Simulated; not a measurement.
# S4Er2, PBE: a self-consistent calculation at fixed positions

Program: an electronic-structure code (development build), plane waves with its own PAW datasets. The cell is a known structure type with other elements put in, at an estimated volume. It was generated, and needn't be a real material.

## Input

Lengths are in Å, energies in eV and positions fractional. Keys for the starting density, mixing and convergence are left out.

```yaml
crystal:
  lattice:
    - [3.944484, 0.0, 0.0]
    - [0.0, 3.944484, 0.0]
    - [0.0, 0.0, 8.047712]
  atoms:
    - { symbol: S, position: [0.0, 0.0, 0.0] }
    - { symbol: S, position: [0.5, 0.5, 0.0] }
    - { symbol: S, position: [0.5, 0.0, 0.63] }
    - { symbol: S, position: [0.0, 0.5, 0.37] }
    - { symbol: Er, position: [0.5, 0.0, 0.27] }
    - { symbol: Er, position: [0.0, 0.5, 0.73] }
kpoints:
  mp_grid: { grid: [5, 5, 3], shift: [0.5, 0.5, 0.0] }
magnetization:
  spin_polarized: false
scf:
  occupations: { method: cold, width: 0.0233 }
  lower_state_search: "off"
hamiltonian:
  pseudopotentials: { kind: paw }
  xc: pbe
basis:
  ecutwfc: 420
```

## Result

- Free energy: -27788.1884 eV per cell, -4631.3647 eV per atom (its zero depends on the PAW datasets)
- Energy extrapolated to zero smearing: -27788.1897 eV per cell
- Valence electrons: 68
- k-points at the start of the run: 12
- Spin: not polarised

Electrons near each atom are the smooth valence density's integral over a sphere (radii in Å: S 1.32, Er 1.40). The spheres may overlap, only waves up to 11 Å⁻¹ are summed, and the values aren't ionic charges.

| Atom | Electrons |
|---|---|
| S 1 | 5.14 |
| S 2 | 5.14 |
| S 3 | 5.28 |
| S 4 | 5.28 |
| Er 5 | 19.90 |
| Er 6 | 19.90 |

Long-wave Fourier components of the smooth valence density, as its integral over the cell times exp(-iG·r), in electrons:

| h k l | d, Å | Re | Im |
|---|---|---|---|
| 0 0 1 | 8.048 | -1.85 | 0.00 |
| 0 0 2 | 4.024 | -25.8 | 0.00 |
| 0 1 1 | 3.542 | 0.00 | -26.7 |
| 0 1 -1 | 3.542 | 0.00 | 26.7 |
| 1 0 1 | 3.542 | 0.00 | 26.7 |
| 1 0 -1 | 3.542 | 0.00 | -26.7 |
| 0 1 2 | 2.817 | 0.00 | 2.18 |
| 0 1 -2 | 2.817 | 0.00 | -2.18 |
| 1 0 2 | 2.817 | 0.00 | -2.18 |
| 1 0 -2 | 2.817 | 0.00 | 2.18 |
| 1 1 0 | 2.789 | -27.7 | 0.00 |
| 1 -1 0 | 2.789 | -27.7 | 0.00 |
| 0 0 3 | 2.683 | 17.0 | 0.00 |
| 1 1 1 | 2.635 | 10.1 | 0.00 |

This state isn't known to be the ground state.
